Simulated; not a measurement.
# Co2Cr4, PBE: a self-consistent calculation at fixed positions

Program: an electronic-structure code (development build), plane waves with its own PAW datasets. The cell is disordered. It was generated, and needn't be a real material.

## Input

Lengths are in Å, energies in eV and positions fractional. Keys for the starting density, mixing and convergence are left out.

```yaml
crystal:
  lattice:
    - [5.638975, 0.630787, -0.454119]
    - [0.574802, 4.857128, -0.482788]
    - [-0.017991, 0.055983, 5.407866]
  atoms:
    - { symbol: Co, position: [0.049257, 0.945978, 0.111247] }
    - { symbol: Co, position: [0.078968, 0.396831, 0.873372] }
    - { symbol: Cr, position: [0.562684, 0.903057, 0.086992] }
    - { symbol: Cr, position: [0.433904, 0.009334, 0.592402] }
    - { symbol: Cr, position: [0.962099, 0.867691, 0.592368] }
    - { symbol: Cr, position: [0.382715, 0.483026, 0.312] }
kpoints:
  mp_grid: { grid: [3, 4, 4], shift: [0.5, 0.5, 0.0] }
magnetization:
  spin_polarized: false
scf:
  occupations: { method: fermi_dirac }
  lower_state_search: "off"
hamiltonian:
  pseudopotentials: { kind: paw }
  xc: pbe
basis:
  ecutwfc: 420
```

## Result

- Free energy: -23748.0112 eV per cell, -3958.0019 eV per atom (its zero depends on the PAW datasets)
- Energy extrapolated to zero smearing: -23747.6591 eV per cell
- Valence electrons: 90
- k-points at the start of the run: 24
- Spin: not polarised

Electrons near each atom are the smooth valence density's integral over a sphere (radii in Å: Co 1.39, Cr 1.40). The spheres may overlap, only waves up to 11 Å⁻¹ are summed, and the values aren't ionic charges.

| Atom | Electrons |
|---|---|
| Co 1 | 16.11 |
| Co 2 | 15.99 |
| Cr 3 | 12.73 |
| Cr 4 | 12.83 |
| Cr 5 | 12.73 |
| Cr 6 | 12.73 |

Long-wave Fourier components of the smooth valence density, as its integral over the cell times exp(-iG·r), in electrons:

| h k l | d, Å | Re | Im |
|---|---|---|---|
| 1 0 0 | 5.524 | 8.59 | -17.6 |
| 0 0 1 | 5.376 | 7.91 | -3.14 |
| 0 1 0 | 4.767 | 19.6 | 9.32 |
| 1 1 0 | 4.100 | -8.28 | 9.94 |
| 1 0 -1 | 3.981 | 14.5 | -13.3 |
| 1 0 1 | 3.736 | 11.2 | 12.6 |
| 0 1 -1 | 3.701 | -8.20 | -1.31 |
| 0 1 1 | 3.447 | 5.86 | -4.20 |
| 1 1 -1 | 3.445 | -10.7 | 11.4 |
| 1 -1 0 | 3.261 | 6.90 | 8.06 |
| 1 1 1 | 3.102 | -1.32 | -30.1 |
| 1 -1 1 | 2.802 | -1.32 | -0.07 |
| 1 -1 -1 | 2.774 | -3.45 | 27.8 |
| 2 0 0 | 2.762 | 37.0 | -3.98 |

This state isn't known to be the ground state.
